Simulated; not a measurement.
# PdRb2I5, r2SCAN: a self-consistent calculation at fixed positions

Program: an electronic-structure code (development build), plane waves with its own PAW datasets. The cell is a crystal's, with a point defect. It was generated, and needn't be a real material.

## Input

Lengths are in Å, energies in eV and positions fractional. Keys for the starting density, mixing and convergence are left out.

```yaml
crystal:
  lattice:
    - [-0.018321, 5.67537, 5.683325]
    - [5.658704, -0.034428, 5.699432]
    - [5.626312, 5.659085, -0.002036]
  atoms:
    - { symbol: Pd, position: [0.0074, 0.986142, 0.010482], spin: 1.0 }
    - { symbol: Rb, position: [0.235597, 0.263637, 0.225895] }
    - { symbol: Rb, position: [0.763878, 0.719717, 0.739492] }
    - { symbol: I, position: [0.764961, 0.267023, 0.240207] }
    - { symbol: I, position: [0.245667, 0.792249, 0.191173] }
    - { symbol: I, position: [0.203586, 0.809853, 0.745025] }
    - { symbol: I, position: [0.733959, 0.256611, 0.742686] }
    - { symbol: I, position: [0.258862, 0.201497, 0.73727] }
kpoints:
  mp_grid: { grid: [3, 3, 3], shift: [0.5, 0.5, 0.5] }
magnetization:
  spin_polarized: true
scf:
  occupations: { method: fermi_dirac }
hamiltonian:
  pseudopotentials: { kind: paw }
  xc: r2scan
basis:
  ecutwfc: 500
```

## Result

- Free energy: -51188.0305 eV per cell, -6398.5038 eV per atom (its zero depends on the PAW datasets)
- Energy extrapolated to zero smearing: -51187.9947 eV per cell
- Valence electrons: 121
- k-points at the start of the run: 14
- Spin: collinear
- Total spin moment of the cell: about 0.9 μB

Electrons near each atom are the smooth valence density's integral over a sphere (radii in Å: Pd 1.40, Rb 1.40, I 1.40). The spheres may overlap, only waves up to 11 Å⁻¹ are summed, and the values aren't ionic charges. The spin moments are the program's own, from other spheres that don't overlap.

| Atom | Electrons | Spin moment, μB |
|---|---|---|
| Pd 1 | 17.35 | 0.25 |
| Rb 2 | 7.43 | 0.00 |
| Rb 3 | 7.43 | 0.00 |
| I 4 | 15.07 | 0.01 |
| I 5 | 15.19 | 0.04 |
| I 6 | 15.13 | 0.04 |
| I 7 | 15.06 | 0.01 |
| I 8 | 15.09 | 0.20 |

Long-wave Fourier components of the smooth valence density, as its integral over the cell times exp(-iG·r), in electrons:

| h k l | d, Å | Re | Im |
|---|---|---|---|
| 0 1 0 | 6.586 | 25.9 | -14.8 |
| 1 0 0 | 6.561 | 21.3 | -15.2 |
| 0 0 1 | 6.536 | 20.8 | 15.1 |
| 1 1 1 | 6.533 | 20.2 | -14.5 |
| 1 1 0 | 5.692 | 45.2 | -10.3 |
| 1 0 1 | 5.684 | 16.9 | -6.53 |
| 0 1 1 | 5.652 | 16.3 | 10.7 |
| 0 1 -1 | 4.029 | 13.7 | 0.24 |
| 1 -1 0 | 4.026 | -10.4 | -20.0 |
| 2 1 1 | 4.016 | 12.4 | -7.06 |
| 1 2 1 | 4.016 | 15.8 | 3.17 |
| 1 0 -1 | 4.006 | 12.3 | -3.95 |
| 1 1 2 | 3.990 | -12.3 | 0.03 |
| 1 -1 1 | 3.439 | 19.7 | 8.77 |

This state isn't known to be the ground state.
